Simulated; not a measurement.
# NdBr3Cs, r2SCAN: a self-consistent calculation at fixed positions

Program: an electronic-structure code (development build), plane waves with its own PAW datasets. The cell is a known structure type with other elements put in, at an estimated volume. It was generated, and needn't be a real material.

## Input

Lengths are in Å, energies in eV and positions fractional. Keys for the starting density, mixing and convergence are left out.

```yaml
crystal:
  lattice:
    - [6.17333571, 0.0, 0.0]
    - [0.0, 6.17333571, 0.0]
    - [0.0, 0.0, 6.17333571]
  atoms:
    - { symbol: Nd, position: [0.0, 0.0, 0.0], spin: 4.0 }
    - { symbol: Br, position: [0.5, 0.0, 0.0] }
    - { symbol: Br, position: [0.0, 0.5, 0.0] }
    - { symbol: Br, position: [0.0, 0.0, 0.5] }
    - { symbol: Cs, position: [0.5, 0.5, 0.5] }
kpoints:
  mp_grid: { grid: [3, 3, 3], shift: [0.5, 0.5, 0.5] }
magnetization:
  spin_polarized: true
scf:
  occupations: { method: fermi_dirac }
hamiltonian:
  pseudopotentials: { kind: paw }
  xc: r2scan
basis:
  ecutwfc: 500
```

## Result

- Free energy: -21420.5136 eV per cell, -4284.1027 eV per atom (its zero depends on the PAW datasets)
- Energy extrapolated to zero smearing: -21420.4973 eV per cell
- Valence electrons: 44
- k-points at the start of the run: 14 (the crystal's symmetry wasn't imposed)
- Spin: collinear
- Total spin moment of the cell: about 4.0 μB

Electrons near each atom are the smooth valence density's integral over a sphere (radii in Å: Nd 1.40, Br 1.40, Cs 1.40). The spheres may overlap, only waves up to 11 Å⁻¹ are summed, and the values aren't ionic charges. The spin moments are the program's own, from other spheres that don't overlap.

| Atom | Electrons | Spin moment, μB |
|---|---|---|
| Nd 1 | 11.60 | 3.85 |
| Br 2 | 6.11 | -0.01 |
| Br 3 | 6.11 | -0.01 |
| Br 4 | 6.11 | -0.01 |
| Cs 5 | 6.65 | 0.00 |

Long-wave Fourier components of the smooth valence density, as its integral over the cell times exp(-iG·r), in electrons:

| h k l | d, Å | Re | Im |
|---|---|---|---|
| 0 0 1 | 6.173 | 10.5 | 0.00 |
| 0 1 0 | 6.173 | 10.5 | 0.00 |
| 1 0 0 | 6.173 | 10.5 | 0.00 |
| 0 1 1 | 4.365 | 9.70 | 0.00 |
| 0 1 -1 | 4.365 | 9.70 | 0.00 |
| 1 0 1 | 4.365 | 9.70 | 0.00 |
| 1 0 -1 | 4.365 | 9.70 | 0.00 |
| 1 1 0 | 4.365 | 9.70 | 0.00 |
| 1 -1 0 | 4.365 | 9.70 | 0.00 |
| 1 1 1 | 3.564 | -7.35 | 0.00 |
| 1 1 -1 | 3.564 | -7.36 | 0.00 |
| 1 -1 1 | 3.564 | -7.35 | 0.00 |
| 1 -1 -1 | 3.564 | -7.35 | 0.00 |
| 0 0 2 | 3.087 | 19.4 | 0.00 |

This state isn't known to be the ground state. An open f shell has many self-consistent states, and a run often ends in a higher one.
